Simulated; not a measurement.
# Rb4Se6, PBE: a self-consistent calculation at fixed positions

Program: an electronic-structure code (development build), plane waves with its own PAW datasets. The cell matches entry 1527165 of the Crystallography Open Database, at 1.027 times its volume per atom.

## Input

Lengths are in Å, energies in eV and positions fractional. Keys for the starting density, mixing and convergence are left out.

```yaml
crystal:
  lattice:
    - [3.962751, 5.477031, 0.0]
    - [3.962751, -5.477031, 0.0]
    - [0.0, 0.0, -8.047573]
  atoms:
    - { symbol: Rb, position: [0.0982, 0.9018, 0.0481] }
    - { symbol: Rb, position: [0.9018, 0.0982, 0.5481] }
    - { symbol: Se, position: [0.7883, 0.2117, 0.0] }
    - { symbol: Se, position: [0.2117, 0.7883, 0.5] }
    - { symbol: Se, position: [0.0736, 0.4014, 0.1727] }
    - { symbol: Se, position: [0.9264, 0.5986, 0.6727] }
    - { symbol: Se, position: [0.5986, 0.9264, 0.1727] }
    - { symbol: Se, position: [0.4014, 0.0736, 0.6727] }
    - { symbol: Rb, position: [0.5777, 0.4223, 0.3295] }
    - { symbol: Rb, position: [0.4223, 0.5777, 0.8295] }
kpoints:
  mp_grid: { grid: [3, 3, 3], shift: [0.5, 0.5, 0.0] }
magnetization:
  spin_polarized: false
scf:
  occupations: { method: fermi_dirac }
  lower_state_search: "off"
hamiltonian:
  pseudopotentials: { kind: paw }
  xc: pbe
basis:
  ecutwfc: 420
```

## Result

- Free energy: -45891.9254 eV per cell, -4589.1925 eV per atom (its zero depends on the PAW datasets)
- Energy extrapolated to zero smearing: -45891.9205 eV per cell
- Valence electrons: 132
- k-points at the start of the run: 8
- Spin: not polarised

Electrons near each atom are the smooth valence density's integral over a sphere (radii in Å: Rb 1.40, Se 1.40). The spheres may overlap, only waves up to 11 Å⁻¹ are summed, and the values aren't ionic charges.

| Atom | Electrons |
|---|---|
| Rb 1 | 7.46 |
| Rb 2 | 7.46 |
| Se 3 | 14.95 |
| Se 4 | 14.95 |
| Se 5 | 14.98 |
| Se 6 | 14.98 |
| Se 7 | 14.98 |
| Se 8 | 14.98 |
| Rb 9 | 7.45 |
| Rb 10 | 7.45 |

Long-wave Fourier components of the smooth valence density, as its integral over the cell times exp(-iG·r), in electrons:

| h k l | d, Å | Re | Im |
|---|---|---|---|
| 1 0 0 | 6.421 | 8.41 | 0.00 |
| 0 1 0 | 6.421 | 8.41 | 0.00 |
| 1 -1 0 | 5.477 | -39.3 | 0.00 |
| 0 1 1 | 5.019 | -6.40 | -18.1 |
| 0 1 -1 | 5.019 | 6.40 | -18.1 |
| 1 0 1 | 5.019 | 6.40 | 18.1 |
| 1 0 -1 | 5.019 | -6.40 | 18.1 |
| 1 -1 1 | 4.528 | 29.3 | 28.1 |
| 1 -1 -1 | 4.528 | -29.3 | 28.1 |
| 0 0 2 | 4.024 | -0.33 | -39.2 |
| 1 1 0 | 3.963 | -3.02 | 0.00 |
| 0 1 2 | 3.410 | 15.4 | -13.1 |
| 0 1 -2 | 3.410 | 15.4 | 13.1 |
| 1 0 2 | 3.410 | 15.4 | -13.1 |

This state isn't known to be the ground state.
